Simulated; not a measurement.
# LaC3N3, r2SCAN: a self-consistent calculation at fixed positions

Program: an electronic-structure code (development build), plane waves with its own PAW datasets. The system is an isolated atom, molecule or cluster in a periodic box.

## Input

Lengths are in Å, energies in eV and positions fractional. Keys for the starting density, mixing and convergence are left out.

```yaml
crystal:
  lattice:
    - [13.941622, 0.0, 0.0]
    - [0.0, 9.062118, 0.0]
    - [0.0, 0.0, 13.537211]
  atoms:
    - { symbol: La, position: [0.516315022, 0.516588534, 0.431843197] }
    - { symbol: C, position: [0.334077763, 0.579202727, 0.343780782] }
    - { symbol: "N", position: [0.260562819, 0.599136953, 0.301231385] }
    - { symbol: C, position: [0.537977806, 0.540639354, 0.641994949] }
    - { symbol: "N", position: [0.541553328, 0.550864507, 0.731653117] }
    - { symbol: C, position: [0.675363914, 0.427519077, 0.315786152] }
    - { symbol: "N", position: [0.739437181, 0.400863047, 0.268346883] }
kpoints:
  mp_grid: { grid: [1, 1, 1], shift: [0.0, 0.0, 0.0] }
magnetization:
  spin_polarized: false
scf:
  occupations: { method: cold, width: 0.0239 }
  lower_state_search: "off"
hamiltonian:
  pseudopotentials: { kind: paw }
  xc: r2scan
basis:
  ecutwfc: 500
```

## Result

- Free energy: -8168.9251 eV per cell, -1166.9893 eV per atom (its zero depends on the PAW datasets)
- Energy extrapolated to zero smearing: -8168.9251 eV per cell
- Valence electrons: 38
- k-points at the start of the run: 1
- Spin: not polarised

Electrons near each atom are the smooth valence density's integral over a sphere (radii in Å: La 1.40, C 1.06, N 1.02). The spheres may overlap, only waves up to 11 Å⁻¹ are summed, and the values aren't ionic charges.

| Atom | Electrons |
|---|---|
| La 1 | 7.90 |
| C 2 | 4.44 |
| N 3 | 5.14 |
| C 4 | 4.33 |
| N 5 | 5.07 |
| C 6 | 4.70 |
| N 7 | 5.31 |

Long-wave Fourier components of the smooth valence density, as its integral over the cell times exp(-iG·r), in electrons:

| h k l | d, Å | Re | Im |
|---|---|---|---|
| 1 0 0 | 13.942 | -22.6 | 3.34 |
| 0 0 1 | 13.537 | -17.5 | -12.6 |
| 1 0 1 | 9.712 | 11.8 | -0.34 |
| 1 0 -1 | 9.712 | 13.9 | 0.24 |
| 0 1 0 | 9.062 | -32.3 | 3.61 |
| 1 1 0 | 7.598 | 28.2 | -6.53 |
| 1 -1 0 | 7.598 | 12.0 | 0.36 |
| 0 1 1 | 7.530 | 13.2 | 7.10 |
| 0 1 -1 | 7.530 | 17.4 | -12.1 |
| 2 0 0 | 6.971 | 1.77 | -5.50 |
| 0 0 2 | 6.769 | -12.6 | 11.4 |
| 1 1 1 | 6.626 | -11.2 | -6.01 |
| 1 1 -1 | 6.626 | -16.6 | 10.0 |
| 1 -1 1 | 6.626 | -9.94 | 7.58 |

This state isn't known to be the ground state.
